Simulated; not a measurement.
# NdAg2InO, r2SCAN +U: a self-consistent calculation at fixed positions

Program: an electronic-structure code (development build), plane waves with its own PAW datasets. The cell is a crystal's, with a point defect. It was generated, and needn't be a real material.

## Input

Lengths are in Å, energies in eV and positions fractional. Keys for the starting density, mixing and convergence are left out.

```yaml
crystal:
  lattice:
    - [0.007188, 3.57586, 3.574314]
    - [3.575857, 0.003807, 3.577695]
    - [3.578318, 3.581702, 0.001346]
  atoms:
    - { symbol: Nd, position: [0.492668, 0.521654, 0.556193] }
    - { symbol: Ag, position: [0.25539, 0.242043, 0.241325] }
    - { symbol: Ag, position: [0.742036, 0.77713, 0.742191] }
    - { symbol: In, position: [0.982457, 0.994248, 0.963007] }
    - { symbol: O, position: [0.706296, 0.419005, 0.855663] }
kpoints:
  mp_grid: { grid: [5, 4, 4], shift: [0.5, 0.5, 0.5] }
magnetization:
  spin_polarized: false
scf:
  occupations: { method: cold, width: 0.0456 }
hamiltonian:
  pseudopotentials: { kind: paw }
  xc: r2scan
  hubbard:
    projectors: all-electron-ortho-atomic
    sites: [{ species: Nd, l: f, u_eff: 4.71 }]
basis:
  ecutwfc: 500
```

## Result

- Free energy: -28725.8985 eV per cell, -5745.1797 eV per atom (its zero depends on the PAW datasets)
- Energy extrapolated to zero smearing: -28725.8988 eV per cell
- Valence electrons: 71
- k-points at the start of the run: 40
- Spin: not polarised

Electrons near each atom are the smooth valence density's integral over a sphere (radii in Å: Nd 1.40, Ag 1.40, In 1.40, O 0.95). The spheres may overlap, only waves up to 11 Å⁻¹ are summed, and the values aren't ionic charges.

| Atom | Electrons |
|---|---|
| Nd 1 | 11.89 |
| Ag 2 | 18.16 |
| Ag 3 | 19.00 |
| In 4 | 11.89 |
| O 5 | 6.18 |

Eigenvalues of the Hubbard occupation matrices (for one spin):

- Nd 1 4f: 0.00 0.01 0.01 0.01 0.02 0.74 0.98

Long-wave Fourier components of the smooth valence density, as its integral over the cell times exp(-iG·r), in electrons:

| h k l | d, Å | Re | Im |
|---|---|---|---|
| 1 1 1 | 4.133 | 3.51 | 8.11 |
| 0 0 1 | 4.131 | 3.91 | 9.37 |
| 0 1 0 | 4.127 | -0.50 | -1.11 |
| 1 0 0 | 4.122 | -2.23 | 5.48 |
| 1 0 1 | 3.577 | -16.9 | 0.51 |
| 1 1 0 | 3.575 | -8.15 | -1.39 |
| 0 1 1 | 3.574 | -13.4 | -5.94 |
| 1 1 2 | 2.531 | 32.6 | 4.51 |
| 0 1 -1 | 2.529 | 29.2 | -0.97 |
| 1 2 1 | 2.529 | 28.4 | -3.97 |
| 2 1 1 | 2.528 | 30.7 | 4.83 |
| 1 0 -1 | 2.526 | 35.3 | 3.55 |
| 1 -1 0 | 2.525 | 32.1 | -1.11 |
| 1 0 2 | 2.158 | -0.92 | 3.65 |

A later search on this cell and these settings reached a state 1.9 meV per atom lower, so the state above isn't the ground state.
